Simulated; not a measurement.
# YTe, r2SCAN: a self-consistent calculation at fixed positions

Program: an electronic-structure code (development build), plane waves with its own PAW datasets. The cell is strained, with displaced atoms. It was generated, and needn't be a real material.

## Input

Lengths are in Å, energies in eV and positions fractional. Keys for the starting density, mixing and convergence are left out.

```yaml
crystal:
  lattice:
    - [-0.01321, 2.901693, 2.921739]
    - [3.013051, -0.05126, 2.959789]
    - [2.943196, 2.869888, 0.018595]
  atoms:
    - { symbol: "Y", position: [0.008078, 0.974351, 0.023443] }
    - { symbol: Te, position: [0.512217, 0.448544, 0.509325] }
kpoints:
  mp_grid: { grid: [5, 5, 5], shift: [0.5, 0.0, 0.0] }
magnetization:
  spin_polarized: false
scf:
  occupations: { method: fermi_dirac }
  lower_state_search: "off"
hamiltonian:
  pseudopotentials: { kind: paw }
  xc: r2scan
basis:
  ecutwfc: 500
```

## Result

- Free energy: -10857.2661 eV per cell, -5428.6330 eV per atom (its zero depends on the PAW datasets)
- Energy extrapolated to zero smearing: -10857.2486 eV per cell
- Valence electrons: 27
- k-points at the start of the run: 63
- Spin: not polarised

Electrons near each atom are the smooth valence density's integral over a sphere (radii in Å: Y 1.40, Te 1.40). The spheres may overlap, only waves up to 11 Å⁻¹ are summed, and the values aren't ionic charges.

| Atom | Electrons |
|---|---|
| Y 1 | 9.02 |
| Te 2 | 14.46 |

Long-wave Fourier components of the smooth valence density, as its integral over the cell times exp(-iG·r), in electrons:

| h k l | d, Å | Re | Im |
|---|---|---|---|
| 0 1 0 | 3.458 | -4.02 | -2.40 |
| 1 0 0 | 3.399 | -4.43 | 0.50 |
| 1 1 1 | 3.379 | -4.27 | -2.18 |
| 0 0 1 | 3.351 | -4.48 | -0.27 |
| 0 1 1 | 2.983 | 14.3 | 2.51 |
| 1 1 0 | 2.931 | 14.0 | 2.80 |
| 1 0 1 | 2.910 | 14.0 | -2.23 |
| 1 -1 0 | 2.113 | 8.98 | -3.17 |
| 1 2 1 | 2.111 | 8.71 | 3.54 |
| 0 1 -1 | 2.072 | 8.68 | 3.25 |
| 1 0 -1 | 2.071 | 9.28 | 0.18 |
| 2 1 1 | 2.059 | 9.14 | 0.43 |
| 1 1 2 | 2.055 | 9.07 | 0.26 |
| 0 2 1 | 1.817 | -2.02 | -2.45 |

This state isn't known to be the ground state.
